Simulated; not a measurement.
# Cr2Sr6O2, r2SCAN: a self-consistent calculation at fixed positions

Program: an electronic-structure code (development build), plane waves with its own PAW datasets. The cell is a known structure type with other elements put in, at an estimated volume. It was generated, and needn't be a real material.

## Input

Lengths are in Å, energies in eV and positions fractional. Keys for the starting density, mixing and convergence are left out.

```yaml
crystal:
  lattice:
    - [4.97034139, 4.97034139, 0.0]
    - [4.97034139, -4.97034139, 0.0]
    - [0.0, 0.0, 4.97034139]
  atoms:
    - { symbol: Cr, position: [0.0, 0.5, 0.5] }
    - { symbol: Cr, position: [0.5, 0.0, 0.5] }
    - { symbol: Sr, position: [0.25, 0.25, 0.0] }
    - { symbol: Sr, position: [0.75, 0.75, 0.0] }
    - { symbol: Sr, position: [0.25, 0.75, 0.0] }
    - { symbol: Sr, position: [0.75, 0.25, 0.0] }
    - { symbol: Sr, position: [0.0, 0.0, 0.5] }
    - { symbol: Sr, position: [0.5, 0.5, 0.5] }
    - { symbol: O, position: [0.0, 0.0, 0.0] }
    - { symbol: O, position: [0.5, 0.5, 0.0] }
kpoints:
  mp_grid: { grid: [3, 3, 4], shift: [0.0, 0.0, 0.0] }
magnetization:
  spin_polarized: true
scf:
  occupations: { method: fermi_dirac }
hamiltonian:
  pseudopotentials: { kind: paw }
  xc: r2scan
basis:
  ecutwfc: 500
```

## Result

- Free energy: -29236.9881 eV per cell, -2923.6988 eV per atom (its zero depends on the PAW datasets)
- Energy extrapolated to zero smearing: -29236.9256 eV per cell
- Valence electrons: 100
- k-points at the start of the run: 19 (the crystal's symmetry wasn't imposed)
- Spin: collinear
- Total spin moment of the cell: about 0.0 μB

Electrons near each atom are the smooth valence density's integral over a sphere (radii in Å: Cr 1.40, Sr 1.40, O 0.95). The spheres may overlap, only waves up to 11 Å⁻¹ are summed, and the values aren't ionic charges. The spin moments are the program's own, from other spheres that don't overlap.

| Atom | Electrons | Spin moment, μB |
|---|---|---|
| Cr 1 | 12.89 | -4.77 |
| Cr 2 | 12.89 | 4.77 |
| Sr 3 | 8.14 | 0.00 |
| Sr 4 | 8.14 | 0.00 |
| Sr 5 | 8.14 | 0.00 |
| Sr 6 | 8.14 | 0.00 |
| Sr 7 | 8.14 | 0.00 |
| Sr 8 | 8.14 | 0.00 |
| O 9 | 5.73 | 0.00 |
| O 10 | 5.73 | 0.00 |

Long-wave Fourier components of the smooth valence density, as its integral over the cell times exp(-iG·r), in electrons:

| h k l | d, Å | Re | Im |
|---|---|---|---|
| 0 0 1 | 4.970 | 1.46 | 0.00 |
| 1 1 0 | 4.970 | 1.29 | 0.00 |
| 1 -1 0 | 4.970 | 1.29 | 0.00 |
| 0 2 0 | 3.515 | 19.7 | 0.00 |
| 1 1 1 | 3.515 | 19.6 | 0.00 |
| 1 1 -1 | 3.515 | 19.6 | 0.00 |
| 1 -1 1 | 3.515 | 19.6 | 0.00 |
| 1 -1 -1 | 3.515 | 19.6 | 0.00 |
| 2 0 0 | 3.515 | 19.7 | 0.00 |
| 0 2 1 | 2.870 | -35.3 | 0.00 |
| 0 2 -1 | 2.870 | -35.3 | 0.00 |
| 2 0 1 | 2.870 | -35.3 | 0.00 |
| 2 0 -1 | 2.870 | -35.3 | 0.00 |
| 0 0 2 | 2.485 | 46.0 | 0.00 |

This state isn't known to be the ground state.
